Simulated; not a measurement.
# Cs3VF6, r2SCAN: a self-consistent calculation at fixed positions

Program: an electronic-structure code (development build), plane waves with its own PAW datasets. The cell is a known structure type with other elements put in, at an estimated volume. It was generated, and needn't be a real material.

## Input

Lengths are in Å, energies in eV and positions fractional. Keys for the starting density, mixing and convergence are left out.

```yaml
crystal:
  lattice:
    - [0.0, 4.67646552, 4.67646552]
    - [4.67646552, 0.0, 4.67646552]
    - [4.67646552, 4.67646552, 0.0]
  atoms:
    - { symbol: Cs, position: [0.75, 0.75, 0.75] }
    - { symbol: Cs, position: [0.25, 0.25, 0.25] }
    - { symbol: Cs, position: [0.0, 0.0, 0.0] }
    - { symbol: V, position: [0.5, 0.5, 0.5] }
    - { symbol: F, position: [0.2965, 0.7035, 0.7035] }
    - { symbol: F, position: [0.7035, 0.2965, 0.7035] }
    - { symbol: F, position: [0.7035, 0.2965, 0.2965] }
    - { symbol: F, position: [0.2965, 0.7035, 0.2965] }
    - { symbol: F, position: [0.7035, 0.7035, 0.2965] }
    - { symbol: F, position: [0.2965, 0.2965, 0.7035] }
kpoints:
  mp_grid: { grid: [4, 4, 4], shift: [0.0, 0.0, 0.0] }
magnetization:
  spin_polarized: false
scf:
  occupations: { method: gaussian, width: 0.1042 }
  lower_state_search: "off"
hamiltonian:
  pseudopotentials: { kind: paw }
  xc: r2scan
basis:
  ecutwfc: 500
```

## Result

- Free energy: -24845.9140 eV per cell, -2484.5914 eV per atom (its zero depends on the PAW datasets)
- Energy extrapolated to zero smearing: -24845.8413 eV per cell
- Valence electrons: 82
- k-points at the start of the run: 8
- Spin: not polarised

Electrons near each atom are the smooth valence density's integral over a sphere (radii in Å: Cs 1.40, V 1.40, F 0.96). The spheres may overlap, only waves up to 11 Å⁻¹ are summed, and the values aren't ionic charges.

| Atom | Electrons |
|---|---|
| Cs 1 | 6.67 |
| Cs 2 | 6.67 |
| Cs 3 | 6.75 |
| V 4 | 13.34 |
| F 5 | 6.76 |
| F 6 | 6.76 |
| F 7 | 6.76 |
| F 8 | 6.76 |
| F 9 | 6.76 |
| F 10 | 6.76 |

Long-wave Fourier components of the smooth valence density, as its integral over the cell times exp(-iG·r), in electrons:

| h k l | d, Å | Re | Im |
|---|---|---|---|
| 0 0 1 | 5.400 | -16.1 | 0.00 |
| 0 1 0 | 5.400 | -16.1 | 0.00 |
| 1 0 0 | 5.400 | -16.1 | 0.00 |
| 1 1 1 | 5.400 | -16.1 | 0.00 |
| 0 1 1 | 4.676 | 20.0 | 0.00 |
| 1 0 1 | 4.676 | 20.0 | 0.00 |
| 1 1 0 | 4.676 | 20.0 | 0.00 |
| 0 1 -1 | 3.307 | 11.7 | 0.00 |
| 1 0 -1 | 3.307 | 11.7 | 0.00 |
| 1 1 2 | 3.307 | 11.7 | 0.00 |
| 1 2 1 | 3.307 | 11.7 | 0.00 |
| 1 -1 0 | 3.307 | 11.7 | 0.00 |
| 2 1 1 | 3.307 | 11.7 | 0.00 |
| 0 1 2 | 2.820 | -3.16 | 0.00 |

This state isn't known to be the ground state.
